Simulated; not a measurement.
# Ga4Se4, r2SCAN: a self-consistent calculation at fixed positions

Program: an electronic-structure code (development build), plane waves with its own PAW datasets. The cell is a known structure type with other elements put in, at an estimated volume. It was generated, and needn't be a real material.

## Input

Lengths are in Å, energies in eV and positions fractional. Keys for the starting density, mixing and convergence are left out.

```yaml
crystal:
  lattice:
    - [1.892762, 3.278358, 0.0]
    - [-1.892762, 3.278358, 0.0]
    - [0.0, 0.0, 16.366978]
  atoms:
    - { symbol: Ga, position: [0.33333, 0.33334, 0.17] }
    - { symbol: Ga, position: [0.66666, 0.66667, 0.67] }
    - { symbol: Ga, position: [0.33333, 0.33334, 0.33] }
    - { symbol: Ga, position: [0.66667, 0.66667, 0.83] }
    - { symbol: Se, position: [0.33333, 0.33334, 0.6] }
    - { symbol: Se, position: [0.66666, 0.66667, 0.1] }
    - { symbol: Se, position: [0.33333, 0.33334, 0.9] }
    - { symbol: Se, position: [0.66667, 0.66667, 0.4] }
kpoints:
  mp_grid: { grid: [6, 6, 2], shift: [0.0, 0.0, 0.5] }
magnetization:
  spin_polarized: false
scf:
  occupations: { method: fermi_dirac }
  lower_state_search: "off"
hamiltonian:
  pseudopotentials: { kind: paw }
  xc: r2scan
basis:
  ecutwfc: 500
```

## Result

- Free energy: -37078.9022 eV per cell, -4634.8628 eV per atom (its zero depends on the PAW datasets)
- Energy extrapolated to zero smearing: -37078.9021 eV per cell
- Valence electrons: 116
- k-points at the start of the run: 7
- Spin: not polarised

Electrons near each atom are the smooth valence density's integral over a sphere (radii in Å: Ga 1.40, Se 1.40). The spheres may overlap, only waves up to 11 Å⁻¹ are summed, and the values aren't ionic charges.

| Atom | Electrons |
|---|---|
| Ga 1 | 12.04 |
| Ga 2 | 12.04 |
| Ga 3 | 12.04 |
| Ga 4 | 12.04 |
| Se 5 | 15.08 |
| Se 6 | 15.08 |
| Se 7 | 15.08 |
| Se 8 | 15.08 |

Long-wave Fourier components of the smooth valence density, as its integral over the cell times exp(-iG·r), in electrons:

| h k l | d, Å | Re | Im |
|---|---|---|---|
| 0 0 2 | 8.184 | -7.47 | 0.00 |
| 0 0 4 | 4.092 | -58.8 | 0.00 |
| 0 1 0 | 3.278 | -42.2 | 0.00 |
| 1 0 0 | 3.278 | -42.2 | 0.00 |
| 1 1 0 | 3.278 | -42.2 | 0.00 |
| 0 1 1 | 3.215 | -5.31 | 0.00 |
| 0 1 -1 | 3.215 | 5.31 | 0.00 |
| 1 0 1 | 3.215 | -5.31 | 0.00 |
| 1 0 -1 | 3.215 | 5.31 | 0.00 |
| 1 1 1 | 3.215 | 5.31 | 0.00 |
| 1 1 -1 | 3.215 | -5.31 | 0.00 |
| 0 1 2 | 3.043 | 3.13 | 0.00 |
| 0 1 -2 | 3.043 | 3.13 | 0.00 |
| 1 0 2 | 3.043 | 3.13 | 0.00 |

This state isn't known to be the ground state.
